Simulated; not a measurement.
# Pb4Ir4GaAu, PBE: a self-consistent calculation at fixed positions

Program: an electronic-structure code (development build), plane waves with its own PAW datasets. The cell is a stack of two films. It was generated, and needn't be a real material.

## Input

Lengths are in Å, energies in eV and positions fractional. Keys for the starting density, mixing and convergence are left out.

```yaml
crystal:
  lattice:
    - [3.961578, -0.084256, -0.040917]
    - [0.118294, -5.394948, -0.015167]
    - [-0.102484, 0.027058, 10.036594]
  atoms:
    - { symbol: Pb, position: [0.598352, 0.083581, 0.158948] }
    - { symbol: Pb, position: [0.085283, 0.11257, 0.527803] }
    - { symbol: Pb, position: [0.105296, 0.636306, 0.061625] }
    - { symbol: Pb, position: [0.560704, 0.576569, 0.401758] }
    - { symbol: Ir, position: [0.138126, 0.850596, 0.275871] }
    - { symbol: Ir, position: [0.515929, 0.839988, 0.637458] }
    - { symbol: Ir, position: [0.10504, 0.365993, 0.291544] }
    - { symbol: Ir, position: [0.561843, 0.349894, 0.631418] }
    - { symbol: Ga, position: [0.248714, 0.226188, 0.835912] }
    - { symbol: Au, position: [0.647472, 0.509051, 0.839194] }
kpoints:
  mp_grid: { grid: [5, 4, 2], shift: [0.5, 0.0, 0.5] }
magnetization:
  spin_polarized: false
scf:
  occupations: { method: fermi_dirac }
  lower_state_search: "off"
hamiltonian:
  pseudopotentials: { kind: paw }
  xc: pbe
basis:
  ecutwfc: 420
```

## Result

- Free energy: -112290.6964 eV per cell, -11229.0696 eV per atom (its zero depends on the PAW datasets)
- Energy extrapolated to zero smearing: -112290.5830 eV per cell
- Valence electrons: 156
- k-points at the start of the run: 20
- Spin: not polarised

Electrons near each atom are the smooth valence density's integral over a sphere (radii in Å: Pb 1.40, Ir 1.40, Ga 1.40, Au 1.40). The spheres may overlap, only waves up to 11 Å⁻¹ are summed, and the values aren't ionic charges.

| Atom | Electrons |
|---|---|
| Pb 1 | 12.22 |
| Pb 2 | 12.45 |
| Pb 3 | 12.21 |
| Pb 4 | 12.53 |
| Ir 5 | 16.42 |
| Ir 6 | 16.00 |
| Ir 7 | 16.33 |
| Ir 8 | 16.48 |
| Ga 9 | 12.17 |
| Au 10 | 18.24 |

Long-wave Fourier components of the smooth valence density, as its integral over the cell times exp(-iG·r), in electrons:

| h k l | d, Å | Re | Im |
|---|---|---|---|
| 0 0 1 | 10.035 | -16.6 | -2.58 |
| 0 1 0 | 5.391 | -15.3 | -8.15 |
| 0 0 2 | 5.018 | -23.6 | -3.13 |
| 0 1 -1 | 4.759 | -18.9 | 12.4 |
| 0 1 1 | 4.740 | 4.11 | -6.44 |
| 1 0 0 | 3.958 | -15.3 | -11.8 |
| 1 0 -1 | 3.708 | 24.8 | 30.6 |
| 0 1 -2 | 3.682 | -3.09 | 29.5 |
| 0 1 2 | 3.664 | 5.75 | -20.0 |
| 1 0 1 | 3.657 | -6.83 | -30.9 |
| 0 0 3 | 3.345 | -1.11 | 19.5 |
| 1 1 0 | 3.258 | 4.40 | -14.1 |
| 1 0 -2 | 3.139 | -3.78 | -7.09 |
| 1 -1 0 | 3.127 | 11.5 | -9.78 |

This state isn't known to be the ground state.
